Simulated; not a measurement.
# Fe2V4O8, PBE +U: a self-consistent calculation at fixed positions

Program: an electronic-structure code (development build), plane waves with its own PAW datasets. The cell is a known structure type with other elements put in, at an estimated volume. It was generated, and needn't be a real material.

## Input

Lengths are in Å, energies in eV and positions fractional. Keys for the starting density, mixing and convergence are left out.

```yaml
crystal:
  lattice:
    - [0.0, 4.01653603, 4.01653603]
    - [4.01653603, 0.0, 4.01653603]
    - [4.01653603, 4.01653603, 0.0]
  atoms:
    - { symbol: Fe, position: [0.125, 0.125, 0.125] }
    - { symbol: Fe, position: [0.875, 0.875, 0.875] }
    - { symbol: V, position: [0.5, 0.5, 0.5] }
    - { symbol: V, position: [0.0, 0.5, 0.5] }
    - { symbol: V, position: [0.5, 0.5, 0.0] }
    - { symbol: V, position: [0.5, 0.0, 0.5] }
    - { symbol: O, position: [0.2633, 0.2633, 0.2633] }
    - { symbol: O, position: [0.2899, 0.7367, 0.7367] }
    - { symbol: O, position: [0.2633, 0.2633, 0.7101] }
    - { symbol: O, position: [0.7367, 0.2899, 0.7367] }
    - { symbol: O, position: [0.7101, 0.2633, 0.2633] }
    - { symbol: O, position: [0.7367, 0.7367, 0.7367] }
    - { symbol: O, position: [0.2633, 0.7101, 0.2633] }
    - { symbol: O, position: [0.7367, 0.7367, 0.2899] }
kpoints:
  mp_grid: { grid: [4, 4, 4], shift: [0.0, 0.0, 0.0] }
magnetization:
  spin_polarized: true
scf:
  occupations: { method: fermi_dirac }
hamiltonian:
  pseudopotentials: { kind: paw }
  xc: pbe
  hubbard:
    projectors: all-electron-ortho-atomic
    sites:
      - { species: Fe, l: d, u_eff: 5.81 }
      - { species: V, l: d, u_eff: 2.67 }
basis:
  ecutwfc: 420
```

## Result

- Free energy: -25142.8052 eV per cell, -1795.9147 eV per atom (its zero depends on the PAW datasets)
- Energy extrapolated to zero smearing: -25142.8036 eV per cell
- Valence electrons: 132
- k-points at the start of the run: 36 (the crystal's symmetry wasn't imposed)
- Spin: collinear
- Total spin moment of the cell: about 0.0 μB

Electrons near each atom are the smooth valence density's integral over a sphere (radii in Å: Fe 1.40, V 1.40, O 0.95). The spheres may overlap, only waves up to 11 Å⁻¹ are summed, and the values aren't ionic charges. The spin moments are the program's own, from other spheres that don't overlap.

| Atom | Electrons | Spin moment, μB |
|---|---|---|
| Fe 1 | 16.08 | -3.18 |
| Fe 2 | 16.08 | -3.18 |
| V 3 | 13.86 | 1.41 |
| V 4 | 13.86 | 1.41 |
| V 5 | 13.86 | 1.41 |
| V 6 | 13.86 | 1.41 |
| O 7 | 5.94 | -0.01 |
| O 8 | 5.94 | -0.01 |
| O 9 | 5.94 | -0.01 |
| O 10 | 5.94 | -0.01 |
| O 11 | 5.94 | -0.01 |
| O 12 | 5.94 | -0.01 |
| O 13 | 5.94 | -0.01 |
| O 14 | 5.94 | -0.01 |

Long-wave Fourier components of the smooth valence density, as its integral over the cell times exp(-iG·r), in electrons:

| h k l | d, Å | Re | Im |
|---|---|---|---|
| 0 0 1 | 4.638 | -7.15 | 0.00 |
| 0 1 0 | 4.638 | -7.15 | 0.00 |
| 1 0 0 | 4.638 | -7.15 | 0.00 |
| 1 1 1 | 4.638 | 7.15 | 0.00 |
| 1 2 1 | 2.840 | -23.1 | 0.00 |
| 2 1 1 | 2.840 | -22.9 | 0.00 |
| 0 1 -1 | 2.840 | 22.9 | 0.00 |
| 1 0 -1 | 2.840 | 23.1 | 0.00 |
| 1 1 2 | 2.840 | -23.1 | 0.00 |
| 1 -1 0 | 2.840 | 23.1 | 0.00 |
| 1 2 2 | 2.422 | -26.9 | 0.00 |
| 2 1 2 | 2.422 | -26.6 | 0.00 |
| 0 1 2 | 2.422 | -26.9 | 0.00 |
| 0 2 1 | 2.422 | -26.9 | 0.00 |

This state isn't known to be the ground state.
